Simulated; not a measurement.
# Ge8Ag8La8, PBE: a self-consistent calculation at fixed positions

Program: an electronic-structure code (development build), plane waves with its own PAW datasets. The cell is strained, with displaced atoms. It was generated, and needn't be a real material.

## Input

Lengths are in Å, energies in eV and positions fractional. Keys for the starting density, mixing and convergence are left out.

```yaml
crystal:
  lattice:
    - [4.549014, 8.328554, -0.092916]
    - [-4.447646, 8.270029, -0.216704]
    - [2.381724, 4.009447, 7.752255]
  atoms:
    - { symbol: Ge, position: [0.43169, 0.189013, 0.45777] }
    - { symbol: Ge, position: [0.435297, 0.664863, 0.455032] }
    - { symbol: Ge, position: [0.911397, 0.183873, 0.464272] }
    - { symbol: Ge, position: [0.952853, 0.642316, 0.466583] }
    - { symbol: Ge, position: [0.355251, 0.334811, 0.961158] }
    - { symbol: Ge, position: [0.37129, 0.829354, 0.952994] }
    - { symbol: Ge, position: [0.889594, 0.311077, 0.943396] }
    - { symbol: Ge, position: [0.860326, 0.81111, 0.956343] }
    - { symbol: Ag, position: [0.18029, 0.152026, 0.989672] }
    - { symbol: Ag, position: [0.16906, 0.673483, 0.010872] }
    - { symbol: Ag, position: [0.660215, 0.169763, 0.003431] }
    - { symbol: Ag, position: [0.659764, 0.685073, 0.016462] }
    - { symbol: Ag, position: [0.062125, 0.333067, 0.517555] }
    - { symbol: Ag, position: [0.097684, 0.8048, 0.501424] }
    - { symbol: Ag, position: [0.593172, 0.342787, 0.473143] }
    - { symbol: Ag, position: [0.574369, 0.840754, 0.488909] }
    - { symbol: La, position: [0.39206, 0.982818, 0.261921] }
    - { symbol: La, position: [0.358276, 0.502752, 0.248319] }
    - { symbol: La, position: [0.909671, 0.983903, 0.238477] }
    - { symbol: La, position: [0.880012, 0.516862, 0.252598] }
    - { symbol: La, position: [0.094812, 0.005417, 0.760869] }
    - { symbol: La, position: [0.109353, 0.501612, 0.726689] }
    - { symbol: La, position: [0.622199, 0.980091, 0.732224] }
    - { symbol: La, position: [0.604548, 0.508586, 0.743277] }
kpoints:
  mp_grid: { grid: [3, 3, 3], shift: [0.0, 0.5, 0.5] }
magnetization:
  spin_polarized: false
scf:
  occupations: { method: fermi_dirac }
  lower_state_search: "off"
hamiltonian:
  pseudopotentials: { kind: paw }
  xc: pbe
basis:
  ecutwfc: 420
```

## Result

- Free energy: -145097.6817 eV per cell, -6045.7367 eV per atom (its zero depends on the PAW datasets)
- Energy extrapolated to zero smearing: -145097.5929 eV per cell
- Valence electrons: 352
- k-points at the start of the run: 14
- Spin: not polarised

Electrons near each atom are the smooth valence density's integral over a sphere (radii in Å: Ge 1.40, Ag 1.40, La 1.40). The spheres may overlap, only waves up to 11 Å⁻¹ are summed, and the values aren't ionic charges.

| Atom | Electrons |
|---|---|
| Ge 1 | 12.95 |
| Ge 2 | 13.06 |
| Ge 3 | 12.95 |
| Ge 4 | 13.12 |
| Ge 5 | 12.90 |
| Ge 6 | 13.05 |
| Ge 7 | 12.97 |
| Ge 8 | 13.00 |
| Ag 9 | 18.19 |
| Ag 10 | 18.18 |
| Ag 11 | 18.08 |
| Ag 12 | 18.19 |
| Ag 13 | 18.20 |
| Ag 14 | 18.20 |
| Ag 15 | 18.23 |
| Ag 16 | 18.14 |
| La 17 | 8.20 |
| La 18 | 8.25 |
| La 19 | 8.18 |
| La 20 | 8.22 |
| La 21 | 8.23 |
| La 22 | 8.24 |
| La 23 | 8.17 |
| La 24 | 8.19 |

Long-wave Fourier components of the smooth valence density, as the integral over the cell of the density times exp(-iG·r), in electrons:

| h k l | d, Å | Re | Im |
|---|---|---|---|
| 0 1 0 | 7.862 | -4.72 | 5.45 |
| 0 0 1 | 7.792 | -2.61 | -2.15 |
| 1 1 0 | 7.442 | -1.60 | -1.69 |
| 1 1 1 | 7.207 | 2.57 | -3.02 |
| 1 0 1 | 7.100 | 0.43 | 4.50 |
| 1 0 0 | 7.065 | 0.77 | -2.67 |
| 0 1 -1 | 5.657 | 6.92 | 0.12 |
| 0 1 1 | 5.420 | 15.6 | 5.44 |
| 2 1 1 | 4.739 | -0.37 | -11.7 |
| 1 2 0 | 4.544 | -4.13 | -11.2 |
| 1 1 -1 | 4.481 | -7.35 | 3.81 |
| 1 2 1 | 4.427 | 1.51 | -11.5 |
| 1 0 2 | 4.361 | -2.34 | -10.5 |
| 1 -1 1 | 4.353 | 8.95 | 1.96 |

This state isn't known to be the ground state.
